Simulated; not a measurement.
# Fe2YSi2, r2SCAN: a self-consistent calculation at fixed positions

Program: an electronic-structure code (development build), plane waves with its own PAW datasets. The cell is a known structure type with other elements put in, at an estimated volume. It was generated, and needn't be a real material.

## Input

Lengths are in Å, energies in eV and positions fractional. Keys for the starting density, mixing and convergence are left out.

```yaml
crystal:
  lattice:
    - [0.0, 3.886001, 0.0]
    - [3.886001, 0.0, 0.0]
    - [1.943001, 1.943001, -5.235581]
  atoms:
    - { symbol: Fe, position: [0.75, 0.25, 0.5] }
    - { symbol: Fe, position: [0.25, 0.75, 0.5] }
    - { symbol: "Y", position: [0.0, 0.0, 0.0] }
    - { symbol: Si, position: [0.375, 0.375, 0.25] }
    - { symbol: Si, position: [0.625, 0.625, 0.75] }
kpoints:
  mp_grid: { grid: [5, 5, 4], shift: [0.0, 0.0, 0.0] }
magnetization:
  spin_polarized: false
scf:
  occupations: { method: fermi_dirac }
  lower_state_search: "off"
hamiltonian:
  pseudopotentials: { kind: paw }
  xc: r2scan
basis:
  ecutwfc: 500
```

## Result

- Free energy: -14111.6487 eV per cell, -2822.3297 eV per atom (its zero depends on the PAW datasets)
- Energy extrapolated to zero smearing: -14111.5474 eV per cell
- Valence electrons: 51
- k-points at the start of the run: 33
- Spin: not polarised

Electrons near each atom are the smooth valence density's integral over a sphere (radii in Å: Fe 1.40, Y 1.40, Si 1.40). The spheres may overlap, only waves up to 11 Å⁻¹ are summed, and the values aren't ionic charges.

| Atom | Electrons |
|---|---|
| Fe 1 | 16.02 |
| Fe 2 | 16.02 |
| Y 3 | 8.84 |
| Si 4 | 3.75 |
| Si 5 | 3.75 |

Long-wave Fourier components of the smooth valence density, as its integral over the cell times exp(-iG·r), in electrons:

| h k l | d, Å | Re | Im |
|---|---|---|---|
| 0 0 1 | 5.236 | -20.3 | 0.00 |
| 0 1 0 | 3.643 | 3.99 | 0.00 |
| 0 1 1 | 3.643 | 3.99 | 0.00 |
| 1 0 0 | 3.643 | 3.99 | 0.00 |
| 1 0 1 | 3.643 | 3.99 | 0.00 |
| 1 1 1 | 2.748 | -15.4 | 0.00 |
| 1 -1 0 | 2.748 | -15.4 | 0.00 |
| 0 0 2 | 2.618 | 23.9 | 0.00 |
| 0 1 2 | 2.597 | 5.28 | 0.00 |
| 0 1 -1 | 2.597 | 5.28 | 0.00 |
| 1 0 2 | 2.597 | 5.28 | 0.00 |
| 1 0 -1 | 2.597 | 5.28 | 0.00 |
| 1 1 2 | 2.433 | 23.8 | 0.00 |
| 1 -1 1 | 2.433 | 23.8 | 0.00 |

This state isn't known to be the ground state.
